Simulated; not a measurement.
# Pb2Lu2Ag2Se6, r2SCAN with spin-orbit coupling: a self-consistent calculation at fixed positions

Program: an electronic-structure code (development build), plane waves with its own PAW datasets. The cell is a known structure type with other elements put in, then strained and with its atoms displaced. It was generated, and needn't be a real material.

## Input

Lengths are in Å, energies in eV and positions fractional. Keys for the starting density, mixing and convergence are left out.

```yaml
crystal:
  lattice:
    - [4.179126, -0.016652, -0.024054]
    - [2.119095, -7.435257, -0.023801]
    - [0.061846, -0.017069, -10.68298]
  atoms:
    - { symbol: Pb, position: [0.752545, 0.49978, 0.749462] }
    - { symbol: Pb, position: [0.26929, 0.487831, 0.253929] }
    - { symbol: Lu, position: [0.998355, 0.004385, 0.997509] }
    - { symbol: Lu, position: [0.0568, 0.995676, 0.503337] }
    - { symbol: Ag, position: [0.426179, 0.095501, 0.752302] }
    - { symbol: Ag, position: [0.544783, 0.923502, 0.251712] }
    - { symbol: Se, position: [0.079922, 0.880228, 0.748442] }
    - { symbol: Se, position: [0.916797, 0.13441, 0.247874] }
    - { symbol: Se, position: [0.374156, 0.253234, 0.950586] }
    - { symbol: Se, position: [0.637736, 0.728089, 0.450582] }
    - { symbol: Se, position: [0.618169, 0.742938, 0.040996] }
    - { symbol: Se, position: [0.377448, 0.248359, 0.535463] }
kpoints:
  mp_grid: { grid: [5, 3, 2], shift: [0.5, 0.0, 0.5] }
magnetization:
  noncollinear: true
  spin_orbit: true
scf:
  occupations: { method: fermi_dirac }
hamiltonian:
  pseudopotentials: { kind: paw_fr }
  xc: r2scan
basis:
  ecutwfc: 500
```

## Result

- Free energy: -101265.4988 eV per cell, -8438.7916 eV per atom (its zero depends on the PAW datasets)
- Energy extrapolated to zero smearing: -101265.4856 eV per cell
- Valence electrons: 212
- k-points at the start of the run: 15
- Spin: spinor wavefunctions, with every site's spin moment under 0.01 μB

Electrons near each atom are the smooth valence density's integral over a sphere (radii in Å: Pb 1.40, Lu 1.40, Ag 1.40, Se 1.40). The spheres may overlap, only waves up to 11 Å⁻¹ are summed, and the values aren't ionic charges.

| Atom | Electrons |
|---|---|
| Pb 1 | 11.70 |
| Pb 2 | 11.71 |
| Lu 3 | 22.74 |
| Lu 4 | 22.78 |
| Ag 5 | 18.25 |
| Ag 6 | 18.17 |
| Se 7 | 15.16 |
| Se 8 | 15.12 |
| Se 9 | 15.13 |
| Se 10 | 15.05 |
| Se 11 | 15.04 |
| Se 12 | 15.09 |

Long-wave Fourier components of the smooth valence density, as its integral over the cell times exp(-iG·r), in electrons:

| h k l | d, Å | Re | Im |
|---|---|---|---|
| 0 0 1 | 10.682 | -0.36 | 0.34 |
| 0 1 0 | 7.427 | 69.7 | -3.84 |
| 0 1 1 | 6.107 | 12.8 | 0.45 |
| 0 1 -1 | 6.089 | -10.3 | -2.38 |
| 0 0 2 | 5.341 | 8.04 | 3.78 |
| 0 1 2 | 4.343 | 14.2 | 1.27 |
| 0 1 -2 | 4.330 | 12.3 | 4.02 |
| 1 1 0 | 4.031 | -1.01 | -9.67 |
| 1 0 0 | 4.014 | -4.20 | -8.56 |
| 1 1 1 | 3.786 | -2.20 | 5.45 |
| 1 0 1 | 3.771 | 15.0 | 9.44 |
| 1 1 -1 | 3.757 | 5.10 | 4.94 |
| 1 0 -1 | 3.745 | -14.1 | 3.10 |
| 0 2 0 | 3.713 | 19.7 | -4.40 |

This state isn't known to be the ground state.
